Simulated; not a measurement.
# Al2O2Cl, r2SCAN: a self-consistent calculation at fixed positions

Program: an electronic-structure code (development build), plane waves with its own PAW datasets. The cell is a crystal's, with a point defect. It was generated, and needn't be a real material.

## Input

Lengths are in Å, energies in eV and positions fractional. Keys for the starting density, mixing and convergence are left out.

```yaml
crystal:
  lattice:
    - [3.455954, -0.00931, -0.00013]
    - [-0.009284, 3.477936, -0.062472]
    - [-0.000275, -0.132731, 7.470363]
  atoms:
    - { symbol: Al, position: [0.01251, 0.486903, 0.069475] }
    - { symbol: Al, position: [0.497244, 0.001087, 0.931267] }
    - { symbol: O, position: [0.99802, 0.992982, 0.945511] }
    - { symbol: O, position: [0.494153, 0.481927, 0.056563] }
    - { symbol: Cl, position: [0.989268, 0.9916, 0.298295] }
kpoints:
  mp_grid: { grid: [5, 5, 3], shift: [0.5, 0.5, 0.5] }
magnetization:
  spin_polarized: false
scf:
  occupations: { method: fermi_dirac, width: 0.017 }
  lower_state_search: "off"
hamiltonian:
  pseudopotentials: { kind: paw }
  xc: r2scan
basis:
  ecutwfc: 500
```

## Result

- Free energy: -3305.6760 eV per cell, -661.1352 eV per atom (its zero depends on the PAW datasets)
- Energy extrapolated to zero smearing: -3305.6746 eV per cell
- Valence electrons: 25
- k-points at the start of the run: 38
- Spin: not polarised

Electrons near each atom are the smooth valence density's integral over a sphere (radii in Å: Al 1.40, O 0.95, Cl 1.28). The spheres may overlap, only waves up to 11 Å⁻¹ are summed, and the values aren't ionic charges.

| Atom | Electrons |
|---|---|
| Al 1 | 4.05 |
| Al 2 | 3.84 |
| O 3 | 6.02 |
| O 4 | 6.02 |
| Cl 5 | 6.30 |

Long-wave Fourier components of the smooth valence density, as its integral over the cell times exp(-iG·r), in electrons:

| h k l | d, Å | Re | Im |
|---|---|---|---|
| 0 0 1 | 7.467 | 12.7 | -6.04 |
| 0 0 2 | 3.733 | 5.00 | 2.38 |
| 0 1 0 | 3.476 | 4.30 | -0.19 |
| 1 0 0 | 3.456 | 4.10 | 0.07 |
| 0 1 -1 | 3.195 | -0.99 | -0.41 |
| 1 0 -1 | 3.136 | -1.18 | 0.61 |
| 1 0 1 | 3.136 | -0.89 | -1.09 |
| 0 1 1 | 3.109 | -1.10 | -0.42 |
| 0 1 -2 | 2.591 | -1.73 | -7.49 |
| 1 0 -2 | 2.536 | -1.89 | -6.55 |
| 1 0 2 | 2.536 | -2.36 | 6.04 |
| 0 1 2 | 2.500 | -2.58 | 6.40 |
| 0 0 3 | 2.489 | 6.06 | 1.58 |
| 1 -1 0 | 2.458 | 10.2 | -0.38 |

This state isn't known to be the ground state.
